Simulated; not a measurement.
# Ir4Si4, r2SCAN: a self-consistent calculation at fixed positions

Program: an electronic-structure code (development build), plane waves with its own PAW datasets. The cell is strained, with displaced atoms. It was generated, and needn't be a real material.

## Input

Lengths are in Å, energies in eV and positions fractional. Keys for the starting density, mixing and convergence are left out.

```yaml
crystal:
  lattice:
    - [5.539946, 0.052135, -0.134103]
    - [0.030217, 3.144128, -0.015041]
    - [-0.151495, -0.029315, 6.212914]
  atoms:
    - { symbol: Ir, position: [0.504739, 0.761868, 0.192373] }
    - { symbol: Ir, position: [0.997837, 0.742235, 0.289545] }
    - { symbol: Ir, position: [0.502087, 0.236073, 0.812503] }
    - { symbol: Ir, position: [0.010152, 0.257982, 0.706478] }
    - { symbol: Si, position: [0.311935, 0.214091, 0.438656] }
    - { symbol: Si, position: [0.813575, 0.26266, 0.063828] }
    - { symbol: Si, position: [0.681297, 0.760369, 0.567983] }
    - { symbol: Si, position: [0.197596, 0.750889, 0.931165] }
kpoints:
  mp_grid: { grid: [3, 6, 3], shift: [0.0, 0.5, 0.5] }
magnetization:
  spin_polarized: false
scf:
  occupations: { method: fermi_dirac }
  lower_state_search: "off"
hamiltonian:
  pseudopotentials: { kind: paw }
  xc: r2scan
basis:
  ecutwfc: 500
```

## Result

- Free energy: -50356.1043 eV per cell, -6294.5130 eV per atom (its zero depends on the PAW datasets)
- Energy extrapolated to zero smearing: -50356.0560 eV per cell
- Valence electrons: 84
- k-points at the start of the run: 27
- Spin: not polarised

Electrons near each atom are the smooth valence density's integral over a sphere (radii in Å: Ir 1.40, Si 1.40). The spheres may overlap, only waves up to 11 Å⁻¹ are summed, and the values aren't ionic charges.

| Atom | Electrons |
|---|---|
| Ir 1 | 16.49 |
| Ir 2 | 16.47 |
| Ir 3 | 16.56 |
| Ir 4 | 16.48 |
| Si 5 | 4.03 |
| Si 6 | 4.42 |
| Si 7 | 3.98 |
| Si 8 | 4.42 |

Long-wave Fourier components of the smooth valence density, as the integral over the cell of the density times exp(-iG·r), in electrons:

| h k l | d, Å | Re | Im |
|---|---|---|---|
| 0 0 1 | 6.207 | 3.30 | -0.07 |
| 1 0 0 | 5.534 | -0.23 | -0.22 |
| 1 0 -1 | 4.234 | -14.4 | 0.48 |
| 1 0 1 | 4.035 | -11.7 | 0.34 |
| 0 1 0 | 3.144 | 0.94 | 0.04 |
| 0 0 2 | 3.104 | -29.8 | 0.00 |
| 0 1 -1 | 2.814 | -33.5 | -0.12 |
| 0 1 1 | 2.795 | 34.2 | 0.03 |
| 2 0 0 | 2.767 | 34.4 | -1.70 |
| 1 0 -2 | 2.765 | -4.45 | 0.87 |
| 1 1 0 | 2.756 | -3.31 | -0.22 |
| 1 -1 0 | 2.712 | -1.73 | -0.05 |
| 1 0 2 | 2.653 | -0.94 | -0.69 |
| 2 0 -1 | 2.574 | 0.05 | 0.30 |

This state isn't known to be the ground state.
